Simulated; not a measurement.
# Ni4Na4F12, PBE: a self-consistent calculation at fixed positions

Program: an electronic-structure code (development build), plane waves with its own PAW datasets. The cell is a slab in vacuum. It was generated, and needn't be a real material.

## Input

Lengths are in Å, energies in eV and positions fractional. Keys for the starting density, mixing and convergence are left out.

```yaml
crystal:
  lattice:
    - [7.585966, 0.0, 0.0]
    - [-0.045001, 3.03156, 0.0]
    - [0.0, 0.0, 19.518493]
  atoms:
    - { symbol: Ni, position: [0.010243, 0.314015, 0.16135] }
    - { symbol: Ni, position: [0.013969, 0.800389, 0.4254] }
    - { symbol: Ni, position: [0.505942, 0.327822, 0.165528] }
    - { symbol: Ni, position: [0.526611, 0.79778, 0.421073] }
    - { symbol: Na, position: [0.748777, 0.320797, 0.03056] }
    - { symbol: Na, position: [0.766221, 0.79066, 0.292998] }
    - { symbol: Na, position: [0.252536, 0.794328, 0.03189] }
    - { symbol: Na, position: [0.261174, 0.308185, 0.293727] }
    - { symbol: F, position: [0.757435, 0.303021, 0.201228] }
    - { symbol: F, position: [0.772467, 0.788583, 0.460576] }
    - { symbol: F, position: [0.260054, 0.317915, 0.124736] }
    - { symbol: F, position: [0.269784, 0.802396, 0.38641] }
    - { symbol: F, position: [0.951769, 0.809122, 0.098672] }
    - { symbol: F, position: [0.957467, 0.306807, 0.361014] }
    - { symbol: F, position: [0.454032, 0.803767, 0.229083] }
    - { symbol: F, position: [0.466258, 0.302825, 0.488458] }
    - { symbol: F, position: [0.070455, 0.808128, 0.229829] }
    - { symbol: F, position: [0.074924, 0.30444, 0.489177] }
    - { symbol: F, position: [0.561014, 0.814319, 0.098051] }
    - { symbol: F, position: [0.582288, 0.304425, 0.354092] }
kpoints:
  mp_grid: { grid: [3, 6, 1], shift: [0.5, 0.0, 0.0] }
magnetization:
  spin_polarized: false
scf:
  occupations: { method: fermi_dirac }
  lower_state_search: "off"
hamiltonian:
  pseudopotentials: { kind: paw }
  xc: pbe
basis:
  ecutwfc: 420
```

## Result

- Free energy: -39005.9643 eV per cell, -1950.2982 eV per atom (its zero depends on the PAW datasets)
- Energy extrapolated to zero smearing: -39005.6023 eV per cell
- Valence electrons: 192
- k-points at the start of the run: 10
- Spin: not polarised

Electrons near each atom are the smooth valence density's integral over a sphere (radii in Å: Ni 1.38, Na 1.40, F 0.96). The spheres may overlap, only waves up to 11 Å⁻¹ are summed, and the values aren't ionic charges.

| Atom | Electrons |
|---|---|
| Ni 1 | 17.63 |
| Ni 2 | 17.61 |
| Ni 3 | 17.70 |
| Ni 4 | 17.44 |
| Na 5 | 8.21 |
| Na 6 | 8.32 |
| Na 7 | 8.23 |
| Na 8 | 8.30 |
| F 9 | 6.70 |
| F 10 | 6.63 |
| F 11 | 6.70 |
| F 12 | 6.68 |
| F 13 | 6.70 |
| F 14 | 6.69 |
| F 15 | 6.71 |
| F 16 | 6.58 |
| F 17 | 6.69 |
| F 18 | 6.60 |
| F 19 | 6.69 |
| F 20 | 6.70 |

Long-wave Fourier components of the smooth valence density, as the integral over the cell of the density times exp(-iG·r), in electrons:

| h k l | d, Å | Re | Im |
|---|---|---|---|
| 0 0 1 | 19.518 | -15.2 | -119 |
| 0 0 2 | 9.759 | 7.99 | -2.15 |
| 1 0 0 | 7.585 | 0.07 | 1.20 |
| 1 0 1 | 7.070 | -0.01 | -0.47 |
| 1 0 -1 | 7.070 | -1.40 | -1.76 |
| 0 0 3 | 6.506 | -33.3 | -52.8 |
| 1 0 2 | 5.989 | -0.46 | 0.64 |
| 1 0 -2 | 5.989 | 4.03 | 0.88 |
| 1 0 3 | 4.938 | -0.43 | -0.81 |
| 1 0 -3 | 4.938 | -2.35 | 2.41 |
| 0 0 4 | 4.880 | -16.1 | 40.2 |
| 1 0 4 | 4.104 | -2.25 | 2.95 |
| 1 0 -4 | 4.104 | 2.29 | 1.71 |
| 0 0 5 | 3.904 | 19.8 | -9.67 |

This state isn't known to be the ground state. Spin polarisation was switched off, and a magnetic state may lie much lower.
